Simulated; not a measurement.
# IOs, PBE: a self-consistent calculation at fixed positions

Program: an electronic-structure code (development build), plane waves with its own PAW datasets. The cell is a known structure type with other elements put in, at an estimated volume. It was generated, and needn't be a real material.

## Input

Lengths are in Å, energies in eV and positions fractional. Keys for the starting density, mixing and convergence are left out.

```yaml
crystal:
  lattice:
    - [3.745873, 0.0, 0.0]
    - [0.0, 3.745873, 0.0]
    - [0.0, 0.0, 3.745873]
  atoms:
    - { symbol: I, position: [0.0, 0.0, 0.0] }
    - { symbol: Os, position: [0.5, 0.5, 0.5] }
kpoints:
  mp_grid: { grid: [5, 5, 5], shift: [0.5, 0.5, 0.5] }
magnetization:
  spin_polarized: false
scf:
  occupations: { method: fermi_dirac }
  lower_state_search: "off"
hamiltonian:
  pseudopotentials: { kind: paw }
  xc: pbe
basis:
  ecutwfc: 420
```

## Result

- Free energy: -18892.6980 eV per cell, -9446.3490 eV per atom (its zero depends on the PAW datasets)
- Energy extrapolated to zero smearing: -18892.6334 eV per cell
- Valence electrons: 33
- k-points at the start of the run: 10
- Spin: not polarised

Electrons near each atom are the smooth valence density's integral over a sphere (radii in Å: I 1.40, Os 1.40). The spheres may overlap, only waves up to 11 Å⁻¹ are summed, and the values aren't ionic charges.

| Atom | Electrons |
|---|---|
| I 1 | 14.86 |
| Os 2 | 14.22 |

Long-wave Fourier components of the smooth valence density, as its integral over the cell times exp(-iG·r), in electrons:

| h k l | d, Å | Re | Im |
|---|---|---|---|
| 0 0 1 | 3.746 | 0.87 | 0.00 |
| 0 1 0 | 3.746 | 0.87 | 0.00 |
| 1 0 0 | 3.746 | 0.87 | 0.00 |
| 0 1 1 | 2.649 | 16.8 | 0.00 |
| 0 1 -1 | 2.649 | 16.8 | 0.00 |
| 1 0 1 | 2.649 | 16.8 | 0.00 |
| 1 0 -1 | 2.649 | 16.8 | 0.00 |
| 1 1 0 | 2.649 | 16.8 | 0.00 |
| 1 -1 0 | 2.649 | 16.8 | 0.00 |
| 1 1 1 | 2.163 | 1.26 | 0.00 |
| 1 1 -1 | 2.163 | 1.26 | 0.00 |
| 1 -1 1 | 2.163 | 1.26 | 0.00 |
| 1 -1 -1 | 2.163 | 1.26 | 0.00 |
| 0 0 2 | 1.873 | 10.5 | 0.00 |

This state isn't known to be the ground state.
